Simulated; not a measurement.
# Sr2N4H8, PBE: a self-consistent calculation at fixed positions

Program: an electronic-structure code (development build), plane waves with its own PAW datasets. The cell is a slab in vacuum. It was generated, and needn't be a real material.

## Input

Lengths are in Å, energies in eV and positions fractional. Keys for the starting density, mixing and convergence are left out.

```yaml
crystal:
  lattice:
    - [6.875582, 0.0, 0.0]
    - [2.28855, 5.129754, 0.0]
    - [0.0, 0.0, 16.109131]
  atoms:
    - { symbol: Sr, position: [0.048431, 0.953804, 0.025005] }
    - { symbol: Sr, position: [0.648223, 0.656271, 0.108196] }
    - { symbol: "N", position: [0.655893, 0.191749, 0.11801] }
    - { symbol: "N", position: [0.265899, 0.862127, 0.187781] }
    - { symbol: "N", position: [0.037975, 0.483863, 0.033689] }
    - { symbol: "N", position: [0.833521, 0.58264, 0.272679] }
    - { symbol: H, position: [0.905357, 0.689592, 0.257815] }
    - { symbol: H, position: [0.469152, 0.267678, 0.284224] }
    - { symbol: H, position: [0.934255, 0.382228, 0.247109] }
    - { symbol: H, position: [0.200679, 0.403289, 0.077573] }
    - { symbol: H, position: [0.162368, 0.746452, 0.200477] }
    - { symbol: H, position: [0.505391, 0.239918, 0.07939] }
    - { symbol: H, position: [0.154624, 0.073626, 0.209857] }
    - { symbol: H, position: [0.630736, 0.191423, 0.174627] }
kpoints:
  mp_grid: { grid: [3, 4, 1], shift: [0.5, 0.0, 0.0] }
magnetization:
  spin_polarized: false
scf:
  occupations: { method: fermi_dirac, width: 0.0137 }
  lower_state_search: "off"
hamiltonian:
  pseudopotentials: { kind: paw }
  xc: pbe
basis:
  ecutwfc: 420
```

## Result

- Free energy: -8747.9536 eV per cell, -624.8538 eV per atom (its zero depends on the PAW datasets)
- Energy extrapolated to zero smearing: -8747.9456 eV per cell
- Valence electrons: 48
- k-points at the start of the run: 7
- Spin: not polarised

Electrons near each atom are the smooth valence density's integral over a sphere (radii in Å: Sr 1.40, N 1.02, H 0.66). The spheres may overlap, only waves up to 11 Å⁻¹ are summed, and the values aren't ionic charges.

| Atom | Electrons |
|---|---|
| Sr 1 | 7.95 |
| Sr 2 | 7.99 |
| N 3 | 5.18 |
| N 4 | 4.83 |
| N 5 | 4.62 |
| N 6 | 5.00 |
| H 7 | 1.11 |
| H 8 | 0.43 |
| H 9 | 0.79 |
| H 10 | 0.67 |
| H 11 | 0.75 |
| H 12 | 0.78 |
| H 13 | 0.73 |
| H 14 | 1.14 |

Long-wave Fourier components of the smooth valence density, as its integral over the cell times exp(-iG·r), in electrons:

| h k l | d, Å | Re | Im |
|---|---|---|---|
| 0 0 1 | 16.109 | 28.9 | -28.3 |
| 0 0 2 | 8.055 | 3.03 | -22.8 |
| 1 0 0 | 6.279 | 7.12 | 5.22 |
| 1 0 1 | 5.850 | 10.7 | 1.24 |
| 1 0 -1 | 5.850 | 0.47 | 1.06 |
| 0 0 3 | 5.370 | 0.62 | -8.92 |
| 0 1 0 | 5.130 | -1.96 | 6.77 |
| 1 1 0 | 5.125 | 1.22 | -5.89 |
| 1 0 2 | 4.952 | 9.74 | 1.51 |
| 1 0 -2 | 4.952 | 3.33 | -5.99 |
| 0 1 1 | 4.888 | 6.72 | 5.33 |
| 0 1 -1 | 4.888 | -3.45 | -0.06 |
| 1 1 1 | 4.884 | -1.51 | -0.77 |
| 1 1 -1 | 4.884 | 9.48 | -2.25 |

This state isn't known to be the ground state.
